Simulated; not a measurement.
# AuY, PBE: a self-consistent calculation at fixed positions

Program: an electronic-structure code (development build), plane waves with its own PAW datasets. The cell is strained, with displaced atoms. It was generated, and needn't be a real material.

## Input

Lengths are in Å, energies in eV and positions fractional. Keys for the starting density, mixing and convergence are left out.

```yaml
crystal:
  lattice:
    - [3.537941, -0.074095, -0.009896]
    - [-0.074095, 3.582339, -0.025758]
    - [-0.009896, -0.025758, 3.605032]
  atoms:
    - { symbol: Au, position: [0.982055, 0.969894, 0.02576] }
    - { symbol: "Y", position: [0.496624, 0.542205, 0.498043] }
kpoints:
  mp_grid: { grid: [5, 5, 5], shift: [0.0, 0.5, 0.5] }
magnetization:
  spin_polarized: false
scf:
  occupations: { method: gaussian, width: 0.2013 }
  lower_state_search: "off"
hamiltonian:
  pseudopotentials: { kind: paw }
  xc: pbe
basis:
  ecutwfc: 420
```

## Result

- Free energy: -16999.6263 eV per cell, -8499.8132 eV per atom (its zero depends on the PAW datasets)
- Energy extrapolated to zero smearing: -16999.6171 eV per cell
- Valence electrons: 30
- k-points at the start of the run: 63
- Spin: not polarised

Electrons near each atom are the smooth valence density's integral over a sphere (radii in Å: Au 1.40, Y 1.40). The spheres may overlap, only waves up to 11 Å⁻¹ are summed, and the values aren't ionic charges.

| Atom | Electrons |
|---|---|
| Au 1 | 17.92 |
| Y 2 | 8.89 |

Long-wave Fourier components of the smooth valence density, as its integral over the cell times exp(-iG·r), in electrons:

| h k l | d, Å | Re | Im |
|---|---|---|---|
| 0 0 1 | 3.605 | 7.02 | -2.27 |
| 0 1 0 | 3.580 | 7.16 | 4.22 |
| 1 0 0 | 3.536 | 7.07 | 1.38 |
| 1 -1 0 | 2.570 | 14.1 | 0.45 |
| 0 1 -1 | 2.559 | 13.4 | 2.27 |
| 1 0 -1 | 2.532 | 13.6 | 2.70 |
| 0 1 1 | 2.522 | 13.8 | -0.77 |
| 1 0 1 | 2.517 | 13.9 | -0.34 |
| 1 1 0 | 2.465 | 13.0 | 1.86 |
| 1 -1 1 | 2.098 | 4.25 | -2.71 |
| 1 -1 -1 | 2.086 | 4.38 | -0.22 |
| 1 1 -1 | 2.048 | 3.51 | 4.00 |
| 1 1 1 | 2.021 | 4.11 | 1.67 |
| 0 0 2 | 1.802 | 7.69 | -1.79 |

This state isn't known to be the ground state.
